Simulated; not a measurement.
# F6Mo2, LDA +U with spin-orbit coupling: a self-consistent calculation at fixed positions

Program: an electronic-structure code (development build), plane waves with its own PAW datasets. The cell matches entry 4124659 of the Crystallography Open Database, at 1.026 times its volume per atom.

## Input

Lengths are in Å, energies in eV and positions fractional. Keys for the starting density, mixing and convergence are left out.

```yaml
crystal:
  lattice:
    - [2.41405, -4.66515, 0.0]
    - [2.41405, -1.70798, -4.341249]
    - [5.714717, 0.0, 0.0]
  atoms:
    - { symbol: F, position: [0.38, 0.75, 0.75] }
    - { symbol: F, position: [0.12, 0.38, 0.75] }
    - { symbol: F, position: [0.75, 0.12, 0.75] }
    - { symbol: F, position: [0.62, 0.25, 0.25] }
    - { symbol: F, position: [0.88, 0.62, 0.25] }
    - { symbol: F, position: [0.25, 0.88, 0.25] }
    - { symbol: Mo, position: [0.0, 0.0, 0.0], spin: 2, spin_axis: [1.0, 0.0, 0.0] }
    - { symbol: Mo, position: [0.5, 0.5, 0.5], spin: -2, spin_axis: [1.0, 0.0, 0.0] }
kpoints:
  mp_grid: { grid: [4, 4, 4], shift: [0.0, 0.0, 0.0] }
magnetization:
  noncollinear: true
  spin_orbit: true
scf:
  occupations: { method: cold, width: 0.2692 }
hamiltonian:
  pseudopotentials: { kind: paw_fr }
  xc: lda
  hubbard:
    projectors: all-electron-ortho-atomic
    sites: [{ species: Mo, l: d, u_eff: 3.39 }]
basis:
  ecutwfc: 420
```

## Result

- Free energy: -14446.7443 eV per cell, -1805.8430 eV per atom (its zero depends on the PAW datasets)
- Energy extrapolated to zero smearing: -14446.7443 eV per cell
- Valence electrons: 70
- k-points at the start of the run: 24
- Spin: spinor wavefunctions
- Total spin moment of the cell: about (0.0, -0.2, 0.4) μB

Electrons near each atom are the smooth valence density's integral over a sphere (radii in Å: F 0.96, Mo 1.40). The spheres may overlap, only waves up to 11 Å⁻¹ are summed, and the values aren't ionic charges. The spin moments are the program's own, under a smooth weight round each atom that overlaps its neighbours', so an atom can show some of a neighbour's spin and they needn't add up to the total.

| Atom | Electrons | Spin moment (x, y, z), μB |
|---|---|---|
| F 1 | 6.73 | 0.00, -0.01, 0.02 |
| F 2 | 6.73 | 0.00, -0.01, 0.02 |
| F 3 | 6.73 | 0.00, -0.01, 0.02 |
| F 4 | 6.73 | 0.00, -0.01, 0.02 |
| F 5 | 6.73 | 0.00, -0.01, 0.02 |
| F 6 | 6.73 | 0.00, -0.01, 0.02 |
| Mo 7 | 12.64 | 1.08, -1.49, -0.83 |
| Mo 8 | 12.64 | -1.08, 1.31, 1.09 |

Eigenvalues of the Hubbard occupation matrices (spin and orbital together):

- Mo 7 4d: 0.10 0.10 0.12 0.20 0.21 0.23 0.23 0.98 0.98 0.98
- Mo 8 4d: 0.10 0.10 0.12 0.20 0.21 0.23 0.23 0.98 0.98 0.98

Long-wave Fourier components of the smooth valence density, as its integral over the cell times exp(-iG·r), in electrons:

| h k l | d, Å | Re | Im |
|---|---|---|---|
| 1 1 0 | 3.856 | 22.9 | 0.00 |
| 0 1 1 | 3.856 | 22.9 | 0.00 |
| 1 0 1 | 3.856 | 22.9 | 0.00 |
| 0 1 -1 | 2.839 | 10.4 | 0.00 |
| 1 0 -1 | 2.839 | 10.4 | 0.00 |
| 1 1 2 | 2.839 | 10.4 | 0.00 |
| 1 -1 0 | 2.626 | -1.16 | 0.00 |
| 1 2 1 | 2.626 | -1.17 | 0.00 |
| 2 1 1 | 2.626 | -1.17 | 0.00 |
| 0 0 2 | 2.422 | -16.5 | 0.00 |
| 1 -1 1 | 2.309 | -22.4 | 0.00 |
| 1 -1 -1 | 2.309 | 22.4 | 0.00 |
| 1 2 0 | 2.309 | 22.4 | 0.00 |
| 2 1 0 | 2.309 | -22.4 | 0.00 |

This state isn't known to be the ground state.
